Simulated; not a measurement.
# As, r2SCAN: a self-consistent calculation at fixed positions

Program: an electronic-structure code (development build), plane waves with its own PAW datasets. The system is an isolated atom, molecule or cluster in a periodic box.

## Input

Lengths are in Å, energies in eV and positions fractional. Keys for the starting density, mixing and convergence are left out.

```yaml
crystal:
  lattice:
    - [11.659604, 0.0, 0.0]
    - [0.0, 9.783082, 0.0]
    - [0.0, 0.0, 10.963864]
  atoms:
    - { symbol: As, position: [0.515264, 0.399118, 0.9655] }
kpoints:
  mp_grid: { grid: [1, 1, 1], shift: [0.0, 0.0, 0.0] }
magnetization:
  spin_polarized: false
scf:
  occupations: { method: fermi_dirac }
  lower_state_search: "off"
hamiltonian:
  pseudopotentials: { kind: paw }
  xc: r2scan
basis:
  ecutwfc: 500
```

## Result

- Free energy: -4859.8402 eV per cell, -4859.8402 eV per atom (its zero depends on the PAW datasets)
- Energy extrapolated to zero smearing: -4859.6322 eV per cell
- Valence electrons: 15
- k-points at the start of the run: 1
- Spin: not polarised

Electrons near each atom are the smooth valence density's integral over a sphere (radii in Å: As 1.40). The spheres may overlap, only waves up to 11 Å⁻¹ are summed, and the values aren't ionic charges.

| Atom | Electrons |
|---|---|
| As 1 | 13.44 |

Long-wave Fourier components of the smooth valence density, as its integral over the cell times exp(-iG·r), in electrons:

| h k l | d, Å | Re | Im |
|---|---|---|---|
| 1 0 0 | 11.660 | -14.4 | 1.39 |
| 0 0 1 | 10.964 | 14.1 | 3.10 |
| 0 1 0 | 9.783 | -11.5 | -8.46 |
| 1 0 1 | 7.987 | -13.8 | -1.68 |
| 1 0 -1 | 7.987 | -13.3 | 4.29 |
| 1 1 0 | 7.494 | 11.9 | 7.08 |
| 1 -1 0 | 7.494 | 10.3 | -9.21 |
| 0 1 1 | 7.300 | -9.07 | -10.3 |
| 0 1 -1 | 7.300 | -12.6 | -5.58 |
| 1 1 1 | 6.187 | 9.72 | 9.14 |
| 1 1 -1 | 6.187 | 12.7 | 4.21 |
| 1 -1 1 | 6.187 | 11.6 | -6.55 |
| 1 -1 -1 | 6.187 | 7.80 | -10.8 |
| 2 0 0 | 5.830 | 12.9 | -2.51 |

This state isn't known to be the ground state.
